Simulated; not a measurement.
# PdDy, PBE: a self-consistent calculation at fixed positions

Program: an electronic-structure code (development build), plane waves with its own PAW datasets. The cell matches entry 1527910 of the Crystallography Open Database, at 1.030 times its volume per atom.

## Input

Lengths are in Å, energies in eV and positions fractional. Keys for the starting density, mixing and convergence are left out.

```yaml
crystal:
  lattice:
    - [3.52051957, 0.0, 0.0]
    - [0.0, 3.52051957, 0.0]
    - [0.0, 0.0, 3.52051957]
  atoms:
    - { symbol: Pd, position: [0.5, 0.5, 0.5], spin: 1.0 }
    - { symbol: Dy, position: [0.0, 0.0, 0.0], spin: 5.0 }
kpoints:
  mp_grid: { grid: [5, 5, 5], shift: [0.5, 0.5, 0.5] }
magnetization:
  spin_polarized: true
scf:
  occupations: { method: gaussian, width: 0.0719 }
hamiltonian:
  pseudopotentials: { kind: paw }
  xc: pbe
basis:
  ecutwfc: 420
```

## Result

- Free energy: -17579.8364 eV per cell, -8789.9182 eV per atom (its zero depends on the PAW datasets)
- Energy extrapolated to zero smearing: -17579.8231 eV per cell
- Valence electrons: 38
- k-points at the start of the run: 63 (the crystal's symmetry wasn't imposed)
- Spin: collinear
- Total spin moment of the cell: about 5.0 μB

Electrons near each atom are the smooth valence density's integral over a sphere (radii in Å: Pd 1.40, Dy 1.40). The spheres may overlap, only waves up to 11 Å⁻¹ are summed, and the values aren't ionic charges. The spin moments are the program's own, from other spheres that don't overlap.

| Atom | Electrons | Spin moment, μB |
|---|---|---|
| Pd 1 | 17.28 | 0.05 |
| Dy 2 | 17.81 | 4.75 |

Long-wave Fourier components of the smooth valence density, as its integral over the cell times exp(-iG·r), in electrons:

| h k l | d, Å | Re | Im |
|---|---|---|---|
| 0 0 1 | 3.521 | 0.86 | 0.00 |
| 0 1 0 | 3.521 | 0.86 | 0.00 |
| 1 0 0 | 3.521 | 0.86 | 0.00 |
| 0 1 1 | 2.489 | 20.6 | 0.00 |
| 0 1 -1 | 2.489 | 20.6 | 0.00 |
| 1 0 1 | 2.489 | 20.6 | 0.00 |
| 1 0 -1 | 2.489 | 20.6 | 0.00 |
| 1 1 0 | 2.489 | 20.6 | 0.00 |
| 1 -1 0 | 2.489 | 20.6 | 0.00 |
| 1 1 1 | 2.033 | 1.33 | 0.00 |
| 1 1 -1 | 2.033 | 1.33 | 0.00 |
| 1 -1 1 | 2.033 | 1.33 | 0.00 |
| 1 -1 -1 | 2.033 | 1.33 | 0.00 |
| 0 0 2 | 1.760 | 13.2 | 0.00 |

This state isn't known to be the ground state. An open f shell has many self-consistent states, and a run often ends in a higher one.
